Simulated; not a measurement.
# Al16Cu8Mg8, a composed functional: a self-consistent calculation at fixed positions

Program: an electronic-structure code (development build), plane waves with its own PAW datasets. The cell is disordered. It was generated, and needn't be a real material.

## Input

Lengths are in Å, energies in eV and positions fractional. Keys for the starting density, mixing and convergence are left out.

```yaml
crystal:
  lattice:
    - [9.029217, -0.567714, 2.654028]
    - [-0.858027, 7.936591, -2.646942]
    - [0.456318, -0.038069, 8.160899]
  atoms:
    - { symbol: Al, position: [0.25825, 0.375027, 0.552109] }
    - { symbol: Al, position: [0.375567, 0.244854, 0.192176] }
    - { symbol: Al, position: [0.61727, 0.57403, 0.378393] }
    - { symbol: Al, position: [0.122915, 0.692346, 0.439598] }
    - { symbol: Al, position: [0.854453, 0.730396, 0.488435] }
    - { symbol: Al, position: [0.84317, 0.919535, 0.827749] }
    - { symbol: Al, position: [0.476415, 0.22151, 0.497375] }
    - { symbol: Al, position: [0.929822, 0.515129, 0.149214] }
    - { symbol: Al, position: [0.78622, 0.83864, 0.273576] }
    - { symbol: Al, position: [0.749184, 0.333461, 0.35425] }
    - { symbol: Al, position: [0.360107, 0.555819, 0.332161] }
    - { symbol: Al, position: [0.673337, 0.220159, 0.742821] }
    - { symbol: Al, position: [0.041886, 0.08101, 0.004595] }
    - { symbol: Al, position: [0.887424, 0.058702, 0.522175] }
    - { symbol: Al, position: [0.398575, 0.637242, 0.728885] }
    - { symbol: Al, position: [0.660854, 0.643878, 0.759123] }
    - { symbol: Cu, position: [0.429479, 0.662552, 0.046855] }
    - { symbol: Cu, position: [0.172074, 0.824185, 0.770121] }
    - { symbol: Cu, position: [0.898785, 0.486791, 0.590616] }
    - { symbol: Cu, position: [0.620514, 0.468805, 0.038118] }
    - { symbol: Cu, position: [0.177335, 0.0471, 0.437327] }
    - { symbol: Cu, position: [0.607169, 0.950658, 0.167593] }
    - { symbol: Cu, position: [0.344731, 0.132274, 0.797314] }
    - { symbol: Cu, position: [0.746212, 0.207997, 0.019901] }
    - { symbol: Mg, position: [0.385321, 0.890668, 0.466803] }
    - { symbol: Mg, position: [0.610174, 0.883012, 0.611228] }
    - { symbol: Mg, position: [0.991007, 0.354224, 0.797205] }
    - { symbol: Mg, position: [0.154887, 0.779676, 0.140498] }
    - { symbol: Mg, position: [0.19556, 0.397187, 0.027028] }
    - { symbol: Mg, position: [0.078236, 0.26496, 0.327106] }
    - { symbol: Mg, position: [0.428125, 0.948265, 0.962278] }
    - { symbol: Mg, position: [0.891686, 0.672326, 0.933262] }
kpoints:
  mp_grid: { grid: [2, 3, 3], shift: [0.0, 0.0, 0.0] }
magnetization:
  spin_polarized: false
scf:
  occupations: { method: methfessel_paxton, width: 0.01 }
  lower_state_search: "off"
hamiltonian:
  pseudopotentials: { kind: paw }
  xc: { exchange: r2scan, correlation: pbe }
basis:
  ecutwfc: 500
```

## Result

- Free energy: -77090.8695 eV per cell, -2409.0897 eV per atom (its zero depends on the PAW datasets)
- Energy extrapolated to zero smearing: -77090.8694 eV per cell
- Valence electrons: 280
- k-points at the start of the run: 10
- Spin: not polarised

Electrons near each atom are the smooth valence density's integral over a sphere (radii in Å: Al 1.40, Cu 1.40, Mg 1.40). The spheres may overlap, only waves up to 11 Å⁻¹ are summed, and the values aren't ionic charges.

| Atom | Electrons |
|---|---|
| Al 1 | 2.27 |
| Al 2 | 2.01 |
| Al 3 | 2.24 |
| Al 4 | 2.15 |
| Al 5 | 2.45 |
| Al 6 | 2.09 |
| Al 7 | 2.06 |
| Al 8 | 2.17 |
| Al 9 | 2.20 |
| Al 10 | 2.14 |
| Al 11 | 2.34 |
| Al 12 | 1.96 |
| Al 13 | 1.94 |
| Al 14 | 2.23 |
| Al 15 | 2.11 |
| Al 16 | 2.17 |
| Cu 17 | 18.53 |
| Cu 18 | 18.36 |
| Cu 19 | 18.55 |
| Cu 20 | 18.40 |
| Cu 21 | 18.41 |
| Cu 22 | 18.34 |
| Cu 23 | 18.38 |
| Cu 24 | 18.46 |
| Mg 25 | 9.10 |
| Mg 26 | 9.29 |
| Mg 27 | 9.01 |
| Mg 28 | 8.95 |
| Mg 29 | 9.01 |
| Mg 30 | 9.11 |
| Mg 31 | 9.06 |
| Mg 32 | 9.12 |

Long-wave Fourier components of the smooth valence density, as the integral over the cell of the density times exp(-iG·r), in electrons:

| h k l | d, Å | Re | Im |
|---|---|---|---|
| 1 0 0 | 8.782 | -13.3 | -14.2 |
| 0 1 0 | 7.864 | 15.6 | 6.99 |
| 0 0 1 | 7.425 | 41.5 | 9.57 |
| 1 0 1 | 6.660 | -26.6 | 35.2 |
| 1 -1 0 | 6.355 | -38.8 | -15.9 |
| 0 1 -1 | 6.299 | -18.5 | 4.93 |
| 1 -1 1 | 6.294 | 25.7 | -0.36 |
| 1 1 0 | 5.463 | -11.3 | -50.1 |
| 1 0 -1 | 5.021 | -48.5 | 1.43 |
| 0 1 1 | 4.800 | -19.9 | -1.18 |
| 1 1 -1 | 4.424 | 28.0 | 38.0 |
| 2 -1 1 | 4.419 | -1.04 | -31.6 |
| 2 0 0 | 4.391 | -12.0 | -16.0 |
| 1 1 1 | 4.377 | 38.1 | 8.14 |

This state isn't known to be the ground state.
